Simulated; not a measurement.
# Hf4Si4Se4, PBE: a self-consistent calculation at fixed positions

Program: an electronic-structure code (development build), plane waves with its own PAW datasets. The cell is strained, with displaced atoms. It was generated, and needn't be a real material.

## Input

Lengths are in Å, energies in eV and positions fractional. Keys for the starting density, mixing and convergence are left out.

```yaml
crystal:
  lattice:
    - [7.394902, 0.016806, -0.001455]
    - [0.008403, 3.6892, 0.002601]
    - [-0.001667, 0.005961, 8.451774]
  atoms:
    - { symbol: Hf, position: [0.019757, 0.478107, 0.23262] }
    - { symbol: Hf, position: [0.490388, 0.473256, 0.266209] }
    - { symbol: Hf, position: [0.24775, 0.016842, 0.731408] }
    - { symbol: Hf, position: [0.750565, 0.97174, 0.717494] }
    - { symbol: Si, position: [0.986595, 0.972865, 0.995381] }
    - { symbol: Si, position: [0.48354, 0.0159, 0.994432] }
    - { symbol: Si, position: [0.248652, 0.458197, 0.963244] }
    - { symbol: Si, position: [0.757842, 0.528974, 0.988586] }
    - { symbol: Se, position: [0.000757, 0.461689, 0.652922] }
    - { symbol: Se, position: [0.506578, 0.483908, 0.614262] }
    - { symbol: Se, position: [0.280399, 0.051737, 0.328829] }
    - { symbol: Se, position: [0.765433, 0.058109, 0.36489] }
kpoints:
  mp_grid: { grid: [3, 5, 2], shift: [0.0, 0.0, 0.5] }
magnetization:
  spin_polarized: false
scf:
  occupations: { method: fermi_dirac }
  lower_state_search: "off"
hamiltonian:
  pseudopotentials: { kind: paw }
  xc: pbe
basis:
  ecutwfc: 420
```

## Result

- Free energy: -87313.3560 eV per cell, -7276.1130 eV per atom (its zero depends on the PAW datasets)
- Energy extrapolated to zero smearing: -87313.3044 eV per cell
- Valence electrons: 184
- k-points at the start of the run: 15
- Spin: not polarised

Electrons near each atom are the smooth valence density's integral over a sphere (radii in Å: Hf 1.40, Si 1.40, Se 1.40). The spheres may overlap, only waves up to 11 Å⁻¹ are summed, and the values aren't ionic charges.

| Atom | Electrons |
|---|---|
| Hf 1 | 23.99 |
| Hf 2 | 24.16 |
| Hf 3 | 24.04 |
| Hf 4 | 23.96 |
| Si 5 | 3.52 |
| Si 6 | 3.37 |
| Si 7 | 3.55 |
| Si 8 | 3.39 |
| Se 9 | 15.31 |
| Se 10 | 15.22 |
| Se 11 | 15.51 |
| Se 12 | 15.16 |

Long-wave Fourier components of the smooth valence density, as its integral over the cell times exp(-iG·r), in electrons:

| h k l | d, Å | Re | Im |
|---|---|---|---|
| 0 0 1 | 8.452 | -31.1 | -1.47 |
| 1 0 0 | 7.395 | -0.89 | -3.72 |
| 1 0 -1 | 5.566 | 13.1 | -9.41 |
| 1 0 1 | 5.564 | 2.44 | -1.08 |
| 0 0 2 | 4.226 | -82.9 | -13.1 |
| 2 0 0 | 3.697 | 0.28 | 3.79 |
| 0 1 0 | 3.689 | -0.94 | -17.2 |
| 1 0 -2 | 3.670 | -6.60 | 18.3 |
| 1 0 2 | 3.668 | -2.79 | 1.39 |
| 2 0 -1 | 3.388 | -1.08 | 35.3 |
| 2 0 1 | 3.387 | 7.67 | -41.0 |
| 0 1 1 | 3.383 | -13.4 | 44.5 |
| 0 1 -1 | 3.379 | 7.14 | -31.1 |
| 1 1 0 | 3.307 | -6.40 | 2.38 |

This state isn't known to be the ground state.
